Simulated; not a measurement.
# Ir2BZnSe4, PBE: a self-consistent calculation at fixed positions

Program: an electronic-structure code (development build), plane waves with its own PAW datasets. The cell is a known structure type with other elements put in, then strained and with its atoms displaced. It was generated, and needn't be a real material.

## Input

Lengths are in Å, energies in eV and positions fractional. Keys for the starting density, mixing and convergence are left out.

```yaml
crystal:
  lattice:
    - [-0.009371, 5.627026, -0.053401]
    - [5.55224, -0.009371, 0.053954]
    - [2.718323, 2.861395, -5.538916]
  atoms:
    - { symbol: Ir, position: [0.240727, 0.75105, 0.496417] }
    - { symbol: Ir, position: [0.739975, 0.242836, 0.511095] }
    - { symbol: B, position: [0.499204, 0.497728, 0.004623] }
    - { symbol: Zn, position: [0.987443, 0.001124, 0.00363] }
    - { symbol: Se, position: [0.375048, 0.379881, 0.763587] }
    - { symbol: Se, position: [0.626236, 0.129389, 0.242475] }
    - { symbol: Se, position: [0.869257, 0.863592, 0.742963] }
    - { symbol: Se, position: [0.142856, 0.631626, 0.241987] }
kpoints:
  mp_grid: { grid: [4, 4, 3], shift: [0.0, 0.5, 0.5] }
magnetization:
  spin_polarized: false
scf:
  occupations: { method: fermi_dirac }
  lower_state_search: "off"
hamiltonian:
  pseudopotentials: { kind: paw }
  xc: pbe
basis:
  ecutwfc: 420
```

## Result

- Free energy: -49219.8275 eV per cell, -6152.4784 eV per atom (its zero depends on the PAW datasets)
- Energy extrapolated to zero smearing: -49219.7577 eV per cell
- Valence electrons: 113
- k-points at the start of the run: 24
- Spin: not polarised

Electrons near each atom are the smooth valence density's integral over a sphere (radii in Å: Ir 1.40, B 1.15, Zn 1.40, Se 1.40). The spheres may overlap, only waves up to 11 Å⁻¹ are summed, and the values aren't ionic charges.

| Atom | Electrons |
|---|---|
| Ir 1 | 16.08 |
| Ir 2 | 15.96 |
| B 3 | 2.32 |
| Zn 4 | 11.40 |
| Se 5 | 15.14 |
| Se 6 | 15.16 |
| Se 7 | 15.26 |
| Se 8 | 15.18 |

Long-wave Fourier components of the smooth valence density, as its integral over the cell times exp(-iG·r), in electrons:

| h k l | d, Å | Re | Im |
|---|---|---|---|
| 0 0 1 | 5.538 | -13.9 | 0.35 |
| 1 0 1 | 5.055 | 4.32 | -0.03 |
| 0 1 0 | 5.002 | 7.98 | 0.98 |
| 1 0 0 | 4.978 | 6.59 | 0.19 |
| 0 1 1 | 4.925 | 6.54 | -2.60 |
| 1 -1 0 | 3.958 | -13.3 | 0.33 |
| 1 1 1 | 3.946 | -13.1 | -2.53 |
| 1 -1 1 | 3.262 | 31.6 | 46.3 |
| 1 1 0 | 3.214 | 32.4 | 47.2 |
| 1 1 2 | 3.213 | 31.2 | -43.7 |
| 1 -1 -1 | 3.179 | 29.7 | -42.3 |
| 1 0 2 | 3.114 | 12.2 | -1.18 |
| 0 1 -1 | 3.102 | 5.47 | -0.05 |
| 1 0 -1 | 3.060 | 8.24 | -0.73 |

This state isn't known to be the ground state.
